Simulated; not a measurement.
# Co2In8Mg2Pt, PBE: a self-consistent calculation at fixed positions

Program: an electronic-structure code (development build), plane waves with its own PAW datasets. The cell is a crystal's, with a point defect. It was generated, and needn't be a real material.

## Input

Lengths are in Å, energies in eV and positions fractional. Keys for the starting density, mixing and convergence are left out.

```yaml
crystal:
  lattice:
    - [0.011404, 7.085504, 0.005827]
    - [7.061949, 0.011404, -0.040497]
    - [3.570232, 3.543626, -5.806615]
  atoms:
    - { symbol: Co, position: [0.258023, 0.252958, 0.522967] }
    - { symbol: Co, position: [0.750127, 0.738832, 0.48987] }
    - { symbol: In, position: [0.696716, 0.492585, 0.272096] }
    - { symbol: In, position: [0.510195, 0.023043, 0.292532] }
    - { symbol: In, position: [0.011545, 0.186405, 0.321567] }
    - { symbol: In, position: [0.182785, 0.712144, 0.295141] }
    - { symbol: In, position: [0.813485, 0.308028, 0.682402] }
    - { symbol: In, position: [0.968989, 0.762656, 0.728139] }
    - { symbol: In, position: [0.462915, 0.971209, 0.714589] }
    - { symbol: In, position: [0.270519, 0.479326, 0.704099] }
    - { symbol: Mg, position: [0.00369, 0.995939, 0.004235] }
    - { symbol: Mg, position: [0.529328, 0.510394, 0.953328] }
    - { symbol: Pt, position: [0.325966, 0.095632, 0.121335] }
kpoints:
  mp_grid: { grid: [3, 3, 3], shift: [0.5, 0.5, 0.5] }
magnetization:
  spin_polarized: false
scf:
  occupations: { method: fermi_dirac }
  lower_state_search: "off"
hamiltonian:
  pseudopotentials: { kind: paw }
  xc: pbe
basis:
  ecutwfc: 420
```

## Result

- Free energy: -71402.2717 eV per cell, -5492.4824 eV per atom (its zero depends on the PAW datasets)
- Energy extrapolated to zero smearing: -71402.1255 eV per cell
- Valence electrons: 176
- k-points at the start of the run: 14
- Spin: not polarised

Electrons near each atom are the smooth valence density's integral over a sphere (radii in Å: Co 1.39, In 1.40, Mg 1.40, Pt 1.40). The spheres may overlap, only waves up to 11 Å⁻¹ are summed, and the values aren't ionic charges.

| Atom | Electrons |
|---|---|
| Co 1 | 16.41 |
| Co 2 | 16.35 |
| In 3 | 11.41 |
| In 4 | 11.94 |
| In 5 | 11.66 |
| In 6 | 11.69 |
| In 7 | 11.42 |
| In 8 | 11.44 |
| In 9 | 11.43 |
| In 10 | 11.46 |
| Mg 11 | 8.89 |
| Mg 12 | 8.98 |
| Pt 13 | 17.63 |

Long-wave Fourier components of the smooth valence density, as its integral over the cell times exp(-iG·r), in electrons:

| h k l | d, Å | Re | Im |
|---|---|---|---|
| 0 1 1 | 6.060 | 4.88 | -16.5 |
| 1 0 0 | 6.048 | -4.04 | -13.5 |
| 1 0 1 | 6.039 | -11.8 | -3.32 |
| 0 1 0 | 5.998 | 10.0 | -8.43 |
| 0 0 1 | 5.789 | -26.3 | -6.96 |
| 1 1 1 | 5.010 | 10.3 | -2.82 |
| 1 -1 0 | 4.994 | 20.9 | -21.4 |
| 1 1 2 | 3.801 | -11.6 | 15.4 |
| 1 -1 -1 | 3.799 | 7.85 | -12.9 |
| 1 1 0 | 3.775 | -22.4 | -9.48 |
| 1 -1 1 | 3.764 | -15.9 | -11.4 |
| 2 0 1 | 3.543 | 14.1 | 5.81 |
| 0 2 1 | 3.531 | 15.6 | -11.5 |
| 0 1 2 | 3.403 | -11.9 | -11.4 |

This state isn't known to be the ground state.
